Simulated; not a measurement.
# Cs2Cl6Sn, r2SCAN: a self-consistent calculation at fixed positions

Program: an electronic-structure code (development build), plane waves with its own PAW datasets. The cell matches entry 1541552 of the Crystallography Open Database, at 0.978 times its volume per atom.

## Input

Lengths are in Å, energies in eV and positions fractional. Keys for the starting density, mixing and convergence are left out.

```yaml
crystal:
  lattice:
    - [0.0, 5.14577624, 5.14577624]
    - [5.14577624, 0.0, 5.14577624]
    - [5.14577624, 5.14577624, 0.0]
  atoms:
    - { symbol: Cs, position: [0.25, 0.25, 0.25] }
    - { symbol: Cs, position: [0.75, 0.75, 0.75] }
    - { symbol: Cl, position: [0.76, 0.24, 0.24] }
    - { symbol: Cl, position: [0.24, 0.76, 0.24] }
    - { symbol: Cl, position: [0.24, 0.76, 0.76] }
    - { symbol: Cl, position: [0.76, 0.24, 0.76] }
    - { symbol: Cl, position: [0.24, 0.24, 0.76] }
    - { symbol: Cl, position: [0.76, 0.76, 0.24] }
    - { symbol: Sn, position: [0.0, 0.0, 0.0] }
kpoints:
  mp_grid: { grid: [3, 3, 3], shift: [0.0, 0.0, 0.0] }
magnetization:
  spin_polarized: false
scf:
  occupations: { method: fermi_dirac }
  lower_state_search: "off"
hamiltonian:
  pseudopotentials: { kind: paw }
  xc: r2scan
basis:
  ecutwfc: 500
```

## Result

- Free energy: -23927.7463 eV per cell, -2658.6385 eV per atom (its zero depends on the PAW datasets)
- Energy extrapolated to zero smearing: -23927.7463 eV per cell
- Valence electrons: 74
- k-points at the start of the run: 4
- Spin: not polarised

Electrons near each atom are the smooth valence density's integral over a sphere (radii in Å: Cs 1.40, Cl 1.28, Sn 1.40). The spheres may overlap, only waves up to 11 Å⁻¹ are summed, and the values aren't ionic charges.

| Atom | Electrons |
|---|---|
| Cs 1 | 6.68 |
| Cs 2 | 6.68 |
| Cl 3 | 6.23 |
| Cl 4 | 6.23 |
| Cl 5 | 6.23 |
| Cl 6 | 6.23 |
| Cl 7 | 6.23 |
| Cl 8 | 6.23 |
| Sn 9 | 12.17 |

Long-wave Fourier components of the smooth valence density, as its integral over the cell times exp(-iG·r), in electrons:

| h k l | d, Å | Re | Im |
|---|---|---|---|
| 0 0 1 | 5.942 | 13.9 | 0.00 |
| 0 1 0 | 5.942 | 13.9 | 0.00 |
| 1 0 0 | 5.942 | 13.9 | 0.00 |
| 1 1 1 | 5.942 | 13.9 | 0.00 |
| 0 1 1 | 5.146 | 10.4 | 0.00 |
| 1 0 1 | 5.146 | 10.4 | 0.00 |
| 1 1 0 | 5.146 | 10.4 | 0.00 |
| 0 1 -1 | 3.639 | 8.70 | 0.00 |
| 1 0 -1 | 3.639 | 8.70 | 0.00 |
| 1 1 2 | 3.639 | 8.70 | 0.00 |
| 1 2 1 | 3.639 | 8.70 | 0.00 |
| 1 -1 0 | 3.639 | 8.70 | 0.00 |
| 2 1 1 | 3.639 | 8.70 | 0.00 |
| 0 1 2 | 3.103 | 7.75 | 0.00 |

This state isn't known to be the ground state.
